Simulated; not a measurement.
# F6CdPt, r2SCAN: a self-consistent calculation at fixed positions

Program: an electronic-structure code (development build), plane waves with its own PAW datasets. The cell is a known structure type with other elements put in, at an estimated volume. It was generated, and needn't be a real material.

## Input

Lengths are in Å, energies in eV and positions fractional. Keys for the starting density, mixing and convergence are left out.

```yaml
crystal:
  lattice:
    - [5.169814, 0.0, 0.0]
    - [-2.584907, 4.477191, 0.0]
    - [-2.584907, 1.492397, 4.881475]
  atoms:
    - { symbol: F, position: [0.25, 0.083, 0.751] }
    - { symbol: F, position: [0.917, 0.416, 0.751] }
    - { symbol: F, position: [0.584, 0.75, 0.751] }
    - { symbol: F, position: [0.75, 0.917, 0.249] }
    - { symbol: F, position: [0.083, 0.584, 0.249] }
    - { symbol: F, position: [0.416, 0.25, 0.249] }
    - { symbol: Cd, position: [0.5, 0.5, 0.5] }
    - { symbol: Pt, position: [0.0, 0.0, 0.0] }
kpoints:
  mp_grid: { grid: [4, 4, 4], shift: [0.0, 0.0, 0.5] }
magnetization:
  spin_polarized: false
scf:
  occupations: { method: fermi_dirac }
  lower_state_search: "off"
hamiltonian:
  pseudopotentials: { kind: paw }
  xc: r2scan
basis:
  ecutwfc: 500
```

## Result

- Free energy: -25659.8472 eV per cell, -3207.4809 eV per atom (its zero depends on the PAW datasets)
- Energy extrapolated to zero smearing: -25659.8471 eV per cell
- Valence electrons: 80
- k-points at the start of the run: 12
- Spin: not polarised

Electrons near each atom are the smooth valence density's integral over a sphere (radii in Å: F 0.96, Cd 1.40, Pt 1.40). The spheres may overlap, only waves up to 11 Å⁻¹ are summed, and the values aren't ionic charges.

| Atom | Electrons |
|---|---|
| F 1 | 6.67 |
| F 2 | 6.67 |
| F 3 | 6.67 |
| F 4 | 6.67 |
| F 5 | 6.67 |
| F 6 | 6.67 |
| Cd 7 | 18.89 |
| Pt 8 | 16.54 |

Long-wave Fourier components of the smooth valence density, as its integral over the cell times exp(-iG·r), in electrons:

| h k l | d, Å | Re | Im |
|---|---|---|---|
| 0 0 1 | 4.881 | -2.21 | 0.00 |
| 0 1 0 | 4.282 | -2.56 | 0.00 |
| 1 0 0 | 4.282 | -2.56 | 0.00 |
| 1 -1 -1 | 4.282 | -2.56 | 0.00 |
| 0 1 1 | 3.820 | 27.8 | 0.00 |
| 1 0 -1 | 3.820 | 27.8 | 0.00 |
| 1 -1 0 | 3.820 | 27.8 | 0.00 |
| 0 1 -1 | 2.834 | 22.9 | 0.00 |
| 1 0 1 | 2.834 | 22.9 | 0.00 |
| 1 -1 -2 | 2.834 | 22.9 | 0.00 |
| 1 1 0 | 2.585 | 6.37 | 0.00 |
| 1 -2 -1 | 2.585 | 6.37 | 0.00 |
| 2 -1 -1 | 2.585 | 6.37 | 0.00 |
| 0 1 2 | 2.451 | -3.04 | 0.00 |

This state isn't known to be the ground state.
